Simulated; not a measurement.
# KScS2, Hartree-Fock: a self-consistent calculation at fixed positions

Program: an electronic-structure code (development build), plane waves with its own PAW datasets. The cell is strained, with displaced atoms. It was generated, and needn't be a real material.

## Input

Lengths are in Å, energies in eV and positions fractional. Keys for the starting density, mixing and convergence are left out.

```yaml
crystal:
  lattice:
    - [3.765058, -0.036766, 0.108912]
    - [-1.914369, 3.363228, -0.119635]
    - [0.228146, -2.372883, 6.982482]
  atoms:
    - { symbol: K, position: [0.045213, 0.031046, 0.994382] }
    - { symbol: Sc, position: [0.536684, 0.942525, 0.450823] }
    - { symbol: S, position: [0.28544, 0.464619, 0.666149] }
    - { symbol: S, position: [0.779142, 0.457256, 0.307803] }
kpoints:
  mp_grid: { grid: [3, 3, 2], shift: [0, 0, 0] }
magnetization:
  spin_polarized: false
scf:
  occupations: { method: fermi_dirac }
hamiltonian:
  pseudopotentials: { kind: paw }
  xc: hf
basis:
  ecutwfc: 420
```

## Result

The hybrid ran on the mesh above. Its free energy and density were then corrected to a 6×6×3 mesh, by adding the change that a PBE run showed between the two meshes.

- Free energy: -5419.8124 eV per cell, -1354.9531 eV per atom (its zero depends on the PAW datasets)
- Valence electrons: 32
- k-points at the start of the run: 10
- Spin: not polarised

Electrons near each atom are the smooth valence density's integral over a sphere (radii in Å: K 1.40, Sc 1.40, S 1.32). The spheres may overlap, only waves up to 11 Å⁻¹ are summed, and the values aren't ionic charges.

| Atom | Electrons |
|---|---|
| K 1 | 7.89 |
| Sc 2 | 9.48 |
| S 3 | 5.51 |
| S 4 | 5.75 |

Long-wave Fourier components of the smooth valence density, as its integral over the cell times exp(-iG·r), in electrons:

| h k l | d, Å | Re | Im |
|---|---|---|---|
| 0 0 1 | 6.926 | -5.83 | -2.85 |
| 0 0 2 | 3.463 | 6.93 | 3.63 |
| 0 1 -1 | 3.321 | 1.68 | -1.16 |
| 1 0 0 | 3.229 | -1.24 | 0.03 |
| 1 -1 0 | 3.226 | -0.07 | 3.11 |
| 1 -1 1 | 3.213 | 6.35 | -0.10 |
| 0 1 0 | 3.146 | 5.31 | -0.27 |
| 1 0 -1 | 3.077 | 5.35 | -3.40 |
| 0 1 -2 | 2.862 | 13.5 | -2.45 |
| 1 0 1 | 2.796 | 14.7 | -1.26 |
| 1 -1 -1 | 2.702 | 11.5 | -7.00 |
| 1 -1 2 | 2.679 | 2.25 | -1.15 |
| 0 1 1 | 2.556 | 1.56 | -3.42 |
| 1 0 -2 | 2.523 | 3.26 | 1.37 |

This state isn't known to be the ground state.
